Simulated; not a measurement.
# Cd2B4H4, r2SCAN: a self-consistent calculation at fixed positions

Program: an electronic-structure code (development build), plane waves with its own PAW datasets. The cell is a known structure type with other elements put in, at an estimated volume, with no exact symmetry. It was generated, and needn't be a real material.

## Input

Lengths are in Å, energies in eV and positions fractional. Keys for the starting density, mixing and convergence are left out.

```yaml
crystal:
  lattice:
    - [5.61298905, -0.00411268, -0.03097699]
    - [-0.00411268, 5.50763177, -0.09319981]
    - [-0.0169184, -0.05090128, 3.07349467]
  atoms:
    - { symbol: Cd, position: [0.997077, 0.018453, 0.014064] }
    - { symbol: Cd, position: [0.51213, 0.519653, 0.984488] }
    - { symbol: B, position: [0.394887, 0.887174, 0.045037] }
    - { symbol: B, position: [0.118236, 0.379429, 0.02419] }
    - { symbol: B, position: [0.611517, 0.124916, 0.98101] }
    - { symbol: B, position: [0.884031, 0.617162, 0.014909] }
    - { symbol: H, position: [0.170771, 0.665314, 0.5158] }
    - { symbol: H, position: [0.314492, 0.172508, 0.497274] }
    - { symbol: H, position: [0.813998, 0.337712, 0.53264] }
    - { symbol: H, position: [0.666664, 0.843576, 0.505343] }
kpoints:
  mp_grid: { grid: [3, 3, 6], shift: [0.5, 0.0, 0.0] }
magnetization:
  spin_polarized: false
scf:
  occupations: { method: fermi_dirac }
  lower_state_search: "off"
hamiltonian:
  pseudopotentials: { kind: paw }
  xc: r2scan
basis:
  ecutwfc: 500
```

## Result

- Free energy: -17210.4276 eV per cell, -1721.0428 eV per atom (its zero depends on the PAW datasets)
- Energy extrapolated to zero smearing: -17210.3706 eV per cell
- Valence electrons: 56
- k-points at the start of the run: 28
- Spin: not polarised

Electrons near each atom are the smooth valence density's integral over a sphere (radii in Å: Cd 1.40, B 1.15, H 0.66). The spheres may overlap, only waves up to 11 Å⁻¹ are summed, and the values aren't ionic charges.

| Atom | Electrons |
|---|---|
| Cd 1 | 19.14 |
| Cd 2 | 19.19 |
| B 3 | 2.59 |
| B 4 | 2.57 |
| B 5 | 2.57 |
| B 6 | 2.55 |
| H 7 | 0.49 |
| H 8 | 0.50 |
| H 9 | 0.51 |
| H 10 | 0.50 |

Long-wave Fourier components of the smooth valence density, as its integral over the cell times exp(-iG·r), in electrons:

| h k l | d, Å | Re | Im |
|---|---|---|---|
| 1 0 0 | 5.613 | -0.14 | 1.70 |
| 0 1 0 | 5.505 | 0.01 | -0.07 |
| 1 -1 0 | 3.934 | 26.3 | 2.78 |
| 1 1 0 | 3.927 | 25.8 | -4.57 |
| 0 0 1 | 3.072 | 30.2 | -0.24 |
| 2 0 0 | 2.806 | 24.7 | -1.65 |
| 0 2 0 | 2.753 | 23.7 | -5.94 |
| 0 1 -1 | 2.722 | 0.01 | 2.35 |
| 1 0 -1 | 2.707 | 0.47 | 3.54 |
| 1 0 1 | 2.682 | -0.46 | -1.04 |
| 0 1 1 | 2.645 | -0.01 | -2.26 |
| 2 -1 0 | 2.502 | 0.91 | 1.87 |
| 2 1 0 | 2.498 | -0.28 | 2.44 |
| 1 -2 0 | 2.473 | -0.65 | 1.10 |

This state isn't known to be the ground state.
